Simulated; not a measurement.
# PrAg2Si2, PBE: a self-consistent calculation at fixed positions

Program: an electronic-structure code (development build), plane waves with its own PAW datasets. The cell is a slab in vacuum. It was generated, and needn't be a real material.

## Input

Lengths are in Å, energies in eV and positions fractional. Keys for the starting density, mixing and convergence are left out.

```yaml
crystal:
  lattice:
    - [4.201948, 0.0, 0.0]
    - [0.00378, -4.198474, 0.0]
    - [0.0, 0.0, 17.116255]
  atoms:
    - { symbol: Pr, position: [0.08688, 0.054234, 0.037219] }
    - { symbol: Ag, position: [0.550645, 0.064115, 0.192551] }
    - { symbol: Ag, position: [0.035154, 0.546689, 0.19457] }
    - { symbol: Si, position: [0.596216, 0.547325, 0.113241] }
    - { symbol: Si, position: [0.075709, 0.054665, 0.274602] }
kpoints:
  mp_grid: { grid: [4, 4, 1], shift: [0.0, 0.0, 0.0] }
magnetization:
  spin_polarized: false
scf:
  occupations: { method: fermi_dirac }
  lower_state_search: "off"
hamiltonian:
  pseudopotentials: { kind: paw }
  xc: pbe
basis:
  ecutwfc: 420
```

## Result

- Free energy: -23384.3766 eV per cell, -4676.8753 eV per atom (its zero depends on the PAW datasets)
- Energy extrapolated to zero smearing: -23384.0448 eV per cell
- Valence electrons: 59
- k-points at the start of the run: 10
- Spin: not polarised

Electrons near each atom are the smooth valence density's integral over a sphere (radii in Å: Pr 1.40, Ag 1.40, Si 1.40). The spheres may overlap, only waves up to 11 Å⁻¹ are summed, and the values aren't ionic charges.

| Atom | Electrons |
|---|---|
| Pr 1 | 10.37 |
| Ag 2 | 18.32 |
| Ag 3 | 18.34 |
| Si 4 | 3.46 |
| Si 5 | 3.15 |

Long-wave Fourier components of the smooth valence density, as its integral over the cell times exp(-iG·r), in electrons:

| h k l | d, Å | Re | Im |
|---|---|---|---|
| 0 0 1 | 17.116 | 27.5 | -44.4 |
| 0 0 2 | 8.558 | -19.8 | -31.0 |
| 0 0 3 | 5.705 | -22.0 | 9.71 |
| 0 0 4 | 4.279 | 9.14 | 21.5 |
| 1 0 0 | 4.202 | 7.23 | -2.40 |
| 0 1 0 | 4.199 | 6.78 | -4.28 |
| 1 0 1 | 4.081 | 5.10 | -5.03 |
| 1 0 -1 | 4.081 | 4.68 | 0.28 |
| 0 1 1 | 4.078 | 3.02 | -4.30 |
| 0 1 -1 | 4.078 | 7.66 | -0.85 |
| 1 0 2 | 3.772 | 3.70 | -4.41 |
| 1 0 -2 | 3.772 | 2.89 | -2.39 |
| 0 1 2 | 3.769 | 3.35 | -1.45 |
| 0 1 -2 | 3.769 | 6.42 | 0.52 |

This state isn't known to be the ground state.
